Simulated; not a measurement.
# Br6Au2Rb2, a composed functional: a self-consistent calculation at fixed positions

Program: an electronic-structure code (development build), plane waves with its own PAW datasets. The cell is strained, with displaced atoms. It was generated, and needn't be a real material.

## Input

Lengths are in Å, energies in eV and positions fractional. Keys for the starting density, mixing and convergence are left out.

```yaml
crystal:
  lattice:
    - [0.030467, 7.141744, -0.003506]
    - [3.110928, -3.560209, 5.411927]
    - [5.279697, 3.596048, -5.40142]
  atoms:
    - { symbol: Br, position: [0.285818, 0.207839, 0.630526] }
    - { symbol: Br, position: [0.679163, 0.735211, 0.373662] }
    - { symbol: Au, position: [0.969725, 0.976852, 0.045971] }
    - { symbol: Rb, position: [0.761033, 0.242972, 0.728906] }
    - { symbol: Rb, position: [0.223229, 0.700383, 0.268473] }
    - { symbol: Au, position: [0.507728, 0.520899, 0.51442] }
    - { symbol: Br, position: [0.303809, 0.275917, 0.155957] }
    - { symbol: Br, position: [0.192047, 0.752542, 0.846049] }
    - { symbol: Br, position: [0.735814, 0.774002, 0.839214] }
    - { symbol: Br, position: [0.801529, 0.236208, 0.143684] }
kpoints:
  mp_grid: { grid: [3, 3, 3], shift: [0.0, 0.0, 0.5] }
magnetization:
  spin_polarized: false
scf:
  occupations: { method: cold, width: 0.0257 }
  lower_state_search: "off"
hamiltonian:
  pseudopotentials: { kind: paw }
  xc:
    exchange: { pbe: { weight: 1.0, kappa: 0.622, mu: 0.1124 } }
    correlation: lda
basis:
  ecutwfc: 420
```

## Result

- Free energy: -49191.4580 eV per cell, -4919.1458 eV per atom (its zero depends on the PAW datasets)
- Energy extrapolated to zero smearing: -49191.4580 eV per cell
- Valence electrons: 98
- k-points at the start of the run: 14
- Spin: not polarised

Electrons near each atom are the smooth valence density's integral over a sphere (radii in Å: Br 1.40, Au 1.40, Rb 1.40). The spheres may overlap, only waves up to 11 Å⁻¹ are summed, and the values aren't ionic charges.

| Atom | Electrons |
|---|---|
| Br 1 | 6.23 |
| Br 2 | 7.27 |
| Au 3 | 18.00 |
| Rb 4 | 7.44 |
| Rb 5 | 7.46 |
| Au 6 | 18.54 |
| Br 7 | 6.11 |
| Br 8 | 6.14 |
| Br 9 | 6.12 |
| Br 10 | 6.17 |

Long-wave Fourier components of the smooth valence density, as its integral over the cell times exp(-iG·r), in electrons:

| h k l | d, Å | Re | Im |
|---|---|---|---|
| 0 0 1 | 7.260 | 2.84 | -2.88 |
| 0 1 0 | 6.015 | -0.46 | 4.35 |
| 1 -1 1 | 5.962 | -1.07 | -3.55 |
| 1 0 0 | 5.956 | -0.98 | 3.85 |
| 1 0 1 | 5.417 | 28.6 | -2.01 |
| 0 1 -1 | 5.406 | 27.3 | 0.80 |
| 1 -1 0 | 5.373 | 29.1 | 3.56 |
| 0 1 1 | 4.117 | 31.0 | -1.57 |
| 1 -1 2 | 4.097 | 34.2 | -9.60 |
| 1 0 -1 | 4.074 | 35.3 | 6.33 |
| 0 0 2 | 3.630 | 8.83 | -10.0 |
| 1 1 0 | 3.603 | 28.2 | 4.59 |
| 1 -2 1 | 3.593 | 27.1 | -2.84 |
| 1 0 2 | 3.582 | -6.59 | -1.44 |

This state isn't known to be the ground state.
